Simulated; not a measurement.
# V2TaO3, RPBE: a self-consistent calculation at fixed positions

Program: an electronic-structure code (development build), plane waves with its own PAW datasets. The cell is a known structure type with other elements put in, at an estimated volume. It was generated, and needn't be a real material.

## Input

Lengths are in Å, energies in eV and positions fractional. Keys for the starting density, mixing and convergence are left out.

```yaml
crystal:
  lattice:
    - [2.657172, 4.602356, 0.0]
    - [-2.657172, 4.602356, 0.0]
    - [0.0, 0.0, 3.573524]
  atoms:
    - { symbol: V, position: [0.3333, 0.3334, 0.5], spin: 2.0 }
    - { symbol: V, position: [0.6666, 0.6667, 0.5], spin: 2.0 }
    - { symbol: Ta, position: [0.0, 0.0, 0.0] }
    - { symbol: O, position: [0.5, 0.5, 0.0] }
    - { symbol: O, position: [0.5, 0.0, 0.0] }
    - { symbol: O, position: [0.0, 0.5, 0.0] }
kpoints:
  mp_grid: { grid: [4, 4, 5], shift: [0.0, 0.0, 0.0] }
magnetization:
  spin_polarized: true
  magnetic_field: 294.03
scf:
  occupations: { method: tetrahedron }
hamiltonian:
  pseudopotentials: { kind: paw }
  xc: rpbe
basis:
  ecutwfc: 420
```

## Result

- Free energy: -17482.8477 eV per cell, -2913.8079 eV per atom (its zero depends on the PAW datasets)
- Valence electrons: 57
- k-points at the start of the run: 21
- Spin: collinear
- Total spin moment of the cell: about 3.4 μB

Electrons near each atom are the smooth valence density's integral over a sphere (radii in Å: V 1.40, Ta 1.40, O 0.95). The spheres may overlap, only waves up to 11 Å⁻¹ are summed, and the values aren't ionic charges. The spin moments are the program's own, from other spheres that don't overlap.

| Atom | Electrons | Spin moment, μB |
|---|---|---|
| V 1 | 11.68 | 1.91 |
| V 2 | 11.68 | 1.91 |
| Ta 3 | 10.48 | -0.59 |
| O 4 | 5.53 | -0.08 |
| O 5 | 5.53 | -0.08 |
| O 6 | 5.53 | -0.08 |

Long-wave Fourier components of the smooth valence density, as its integral over the cell times exp(-iG·r), in electrons:

| h k l | d, Å | Re | Im |
|---|---|---|---|
| 0 1 0 | 4.602 | -6.38 | 0.00 |
| 1 0 0 | 4.602 | -6.38 | 0.00 |
| 1 1 0 | 4.602 | -6.37 | 0.00 |
| 0 0 1 | 3.574 | 3.51 | 0.00 |
| 0 1 1 | 2.823 | 9.41 | 0.00 |
| 0 1 -1 | 2.823 | 9.41 | 0.00 |
| 1 0 1 | 2.823 | 9.41 | 0.00 |
| 1 0 -1 | 2.823 | 9.41 | 0.00 |
| 1 1 1 | 2.823 | 9.40 | 0.00 |
| 1 1 -1 | 2.823 | 9.40 | 0.00 |
| 1 -1 0 | 2.657 | 16.6 | 0.01 |
| 1 2 0 | 2.657 | 16.6 | 0.00 |
| 2 1 0 | 2.657 | 16.6 | 0.00 |
| 0 2 0 | 2.301 | 8.54 | 0.00 |

This state isn't known to be the ground state.
